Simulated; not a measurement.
# Gd2Pd2K2O6, PBE: a self-consistent calculation at fixed positions

Program: an electronic-structure code (development build), plane waves with its own PAW datasets. The cell is strained, with displaced atoms. It was generated, and needn't be a real material.

## Input

Lengths are in Å, energies in eV and positions fractional. Keys for the starting density, mixing and convergence are left out.

```yaml
crystal:
  lattice:
    - [0.073447, 3.972523, 6.4e-05]
    - [6.637053, -1.863951, 0.000945]
    - [1.86863, 0.034149, -7.265824]
  atoms:
    - { symbol: Gd, position: [0.626933, 0.296435, 0.9255] }
    - { symbol: Gd, position: [0.352442, 0.711987, 0.089096] }
    - { symbol: Pd, position: [0.006256, 0.023252, 0.216359] }
    - { symbol: Pd, position: [0.96531, 0.974033, 0.777595] }
    - { symbol: K, position: [0.366331, 0.719066, 0.566811] }
    - { symbol: K, position: [0.644454, 0.28832, 0.436732] }
    - { symbol: O, position: [0.833982, 0.662807, 0.854199] }
    - { symbol: O, position: [0.180523, 0.351849, 0.150357] }
    - { symbol: O, position: [0.500539, 0.972932, 0.812674] }
    - { symbol: O, position: [0.51897, 0.007353, 0.184786] }
    - { symbol: O, position: [0.144, 0.294567, 0.729001] }
    - { symbol: O, position: [0.832377, 0.687028, 0.278565] }
kpoints:
  mp_grid: { grid: [5, 3, 3], shift: [0.5, 0.0, 0.5] }
magnetization:
  spin_polarized: false
scf:
  occupations: { method: fermi_dirac }
  lower_state_search: "off"
hamiltonian:
  pseudopotentials: { kind: paw }
  xc: pbe
basis:
  ecutwfc: 420
```

## Result

- Free energy: -39083.0210 eV per cell, -3256.9184 eV per atom (its zero depends on the PAW datasets)
- Energy extrapolated to zero smearing: -39082.2071 eV per cell
- Valence electrons: 126
- k-points at the start of the run: 23
- Spin: not polarised

Electrons near each atom are the smooth valence density's integral over a sphere (radii in Å: Gd 1.40, Pd 1.40, K 1.40, O 0.95). The spheres may overlap, only waves up to 11 Å⁻¹ are summed, and the values aren't ionic charges.

| Atom | Electrons |
|---|---|
| Gd 1 | 15.77 |
| Gd 2 | 15.86 |
| Pd 3 | 17.51 |
| Pd 4 | 17.70 |
| K 5 | 7.87 |
| K 6 | 7.87 |
| O 7 | 5.59 |
| O 8 | 5.57 |
| O 9 | 5.72 |
| O 10 | 5.72 |
| O 11 | 5.57 |
| O 12 | 5.56 |

Long-wave Fourier components of the smooth valence density, as its integral over the cell times exp(-iG·r), in electrons:

| h k l | d, Å | Re | Im |
|---|---|---|---|
| 0 0 1 | 7.266 | 29.3 | -1.01 |
| 0 1 0 | 6.461 | 21.6 | 1.35 |
| 0 1 1 | 5.564 | 8.77 | 0.90 |
| 0 1 -1 | 4.323 | -2.12 | -1.15 |
| 1 0 0 | 3.834 | 3.07 | 2.41 |
| 1 -1 0 | 3.758 | 6.47 | 2.32 |
| 0 0 2 | 3.633 | -23.0 | -1.84 |
| 0 1 2 | 3.569 | -15.7 | -3.56 |
| 1 0 1 | 3.499 | -10.7 | 0.05 |
| 1 -1 -1 | 3.441 | -7.21 | -1.92 |
| 1 0 -1 | 3.292 | 3.05 | -0.86 |
| 0 2 1 | 3.269 | -12.4 | 0.72 |
| 1 -1 1 | 3.244 | 2.87 | 0.75 |
| 0 2 0 | 3.230 | -7.51 | 2.46 |

This state isn't known to be the ground state.
